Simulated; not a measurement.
# Fe2PrGe2, PBE: a self-consistent calculation at fixed positions

Program: an electronic-structure code (development build), plane waves with its own PAW datasets. The cell is strained, with displaced atoms. It was generated, and needn't be a real material.

## Input

Lengths are in Å, energies in eV and positions fractional. Keys for the starting density, mixing and convergence are left out.

```yaml
crystal:
  lattice:
    - [0.125473, 4.2428, -0.01492]
    - [3.807008, 0.125473, -0.03488]
    - [2.011571, 2.203526, -5.197099]
  atoms:
    - { symbol: Fe, position: [0.763012, 0.244205, 0.502576] }
    - { symbol: Fe, position: [0.232686, 0.756642, 0.509446] }
    - { symbol: Pr, position: [0.007761, 0.972415, 0.013576] }
    - { symbol: Ge, position: [0.389645, 0.377569, 0.23795] }
    - { symbol: Ge, position: [0.658542, 0.642268, 0.75427] }
kpoints:
  mp_grid: { grid: [5, 5, 4], shift: [0.5, 0.0, 0.0] }
magnetization:
  spin_polarized: false
scf:
  occupations: { method: fermi_dirac }
  lower_state_search: "off"
hamiltonian:
  pseudopotentials: { kind: paw }
  xc: pbe
basis:
  ecutwfc: 420
```

## Result

- Free energy: -24486.5721 eV per cell, -4897.3144 eV per atom (its zero depends on the PAW datasets)
- Energy extrapolated to zero smearing: -24486.3221 eV per cell
- Valence electrons: 73
- k-points at the start of the run: 51
- Spin: not polarised

Electrons near each atom are the smooth valence density's integral over a sphere (radii in Å: Fe 1.40, Pr 1.40, Ge 1.40). The spheres may overlap, only waves up to 11 Å⁻¹ are summed, and the values aren't ionic charges.

| Atom | Electrons |
|---|---|
| Fe 1 | 15.91 |
| Fe 2 | 15.88 |
| Pr 3 | 10.48 |
| Ge 4 | 13.40 |
| Ge 5 | 13.51 |

Long-wave Fourier components of the smooth valence density, as the integral over the cell of the density times exp(-iG·r), in electrons:

| h k l | d, Å | Re | Im |
|---|---|---|---|
| 0 0 1 | 5.171 | -17.7 | 0.29 |
| 1 0 1 | 3.929 | -11.5 | 1.21 |
| 1 0 0 | 3.911 | -4.35 | 1.87 |
| 0 1 1 | 3.588 | -11.0 | 1.32 |
| 0 1 0 | 3.548 | -6.40 | 2.09 |
| 1 1 1 | 2.921 | 1.26 | -2.75 |
| 1 -1 0 | 2.745 | 1.45 | -3.06 |
| 1 0 2 | 2.683 | 16.2 | -2.17 |
| 1 0 -1 | 2.666 | 14.8 | -2.22 |
| 0 0 2 | 2.586 | 7.30 | -3.19 |
| 0 1 2 | 2.576 | 16.5 | -0.25 |
| 1 1 2 | 2.563 | 28.5 | -2.12 |
| 0 1 -1 | 2.532 | 15.8 | -0.01 |
| 1 1 0 | 2.524 | 22.7 | 1.15 |

This state isn't known to be the ground state. Spin polarisation was switched off, and a magnetic state may lie much lower.
